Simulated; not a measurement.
# Li4Ga2Si2O8, PBE: a self-consistent calculation at fixed positions

Program: an electronic-structure code (development build), plane waves with its own PAW datasets. The cell is a known structure type with other elements put in, at an estimated volume. It was generated, and needn't be a real material.

## Input

Lengths are in Å, energies in eV and positions fractional. Keys for the starting density, mixing and convergence are left out.

```yaml
crystal:
  lattice:
    - [4.930526, 0.0, 0.0]
    - [0.0, 5.21498, 0.0]
    - [-0.0372, 0.0, 6.458041]
  atoms:
    - { symbol: Li, position: [0.0, 0.162, 0.56] }
    - { symbol: Li, position: [0.5, 0.838, 0.06] }
    - { symbol: Li, position: [0.5, 0.325, 0.735] }
    - { symbol: Li, position: [0.0, 0.675, 0.235] }
    - { symbol: Ga, position: [0.52, 0.33, 0.245] }
    - { symbol: Ga, position: [0.02, 0.67, 0.745] }
    - { symbol: Si, position: [0.0, 0.17, 0.0] }
    - { symbol: Si, position: [0.5, 0.83, 0.5] }
    - { symbol: O, position: [0.355, 0.16, 0.05] }
    - { symbol: O, position: [0.855, 0.84, 0.55] }
    - { symbol: O, position: [0.42, 0.15, 0.455] }
    - { symbol: O, position: [0.92, 0.85, 0.955] }
    - { symbol: O, position: [0.42, 0.65, 0.235] }
    - { symbol: O, position: [0.92, 0.35, 0.735] }
    - { symbol: O, position: [0.845, 0.345, 0.205] }
    - { symbol: O, position: [0.345, 0.655, 0.705] }
kpoints:
  mp_grid: { grid: [4, 4, 3], shift: [0.0, 0.5, 0.5] }
magnetization:
  spin_polarized: false
scf:
  occupations: { method: gaussian, width: 0.0293 }
  lower_state_search: "off"
hamiltonian:
  pseudopotentials: { kind: paw }
  xc: pbe
basis:
  ecutwfc: 420
```

## Result

- Free energy: -14201.2592 eV per cell, -887.5787 eV per atom (its zero depends on the PAW datasets)
- Energy extrapolated to zero smearing: -14201.2582 eV per cell
- Valence electrons: 94
- k-points at the start of the run: 14
- Spin: not polarised

Electrons near each atom are the smooth valence density's integral over a sphere (radii in Å: Li 1.40, Ga 1.40, Si 1.40, O 0.95). The spheres may overlap, only waves up to 11 Å⁻¹ are summed, and the values aren't ionic charges.

| Atom | Electrons |
|---|---|
| Li 1 | 4.81 |
| Li 2 | 4.81 |
| Li 3 | 3.31 |
| Li 4 | 3.31 |
| Ga 5 | 15.04 |
| Ga 6 | 15.04 |
| Si 7 | 4.88 |
| Si 8 | 4.88 |
| O 9 | 5.86 |
| O 10 | 5.86 |
| O 11 | 5.87 |
| O 12 | 5.87 |
| O 13 | 5.85 |
| O 14 | 5.85 |
| O 15 | 5.93 |
| O 16 | 5.93 |

Long-wave Fourier components of the smooth valence density, as its integral over the cell times exp(-iG·r), in electrons:

| h k l | d, Å | Re | Im |
|---|---|---|---|
| 0 1 0 | 5.215 | -8.37 | 0.00 |
| 0 1 1 | 4.057 | -17.6 | -1.71 |
| 0 1 -1 | 4.057 | 17.6 | -1.71 |
| 1 0 -1 | 3.930 | 0.71 | -26.4 |
| 1 0 1 | 3.908 | 4.31 | 24.4 |
| 1 1 0 | 3.583 | 2.38 | 15.1 |
| 1 -1 0 | 3.583 | -2.38 | -15.1 |
| 0 0 2 | 3.229 | -18.9 | -12.0 |
| 1 1 -1 | 3.139 | 5.16 | 3.74 |
| 1 -1 -1 | 3.139 | 5.16 | 3.74 |
| 1 1 1 | 3.127 | -4.14 | -8.18 |
| 1 -1 1 | 3.127 | -4.14 | -8.18 |
| 0 1 2 | 2.745 | 28.9 | 3.10 |
| 0 1 -2 | 2.745 | 28.9 | -3.10 |

This state isn't known to be the ground state.
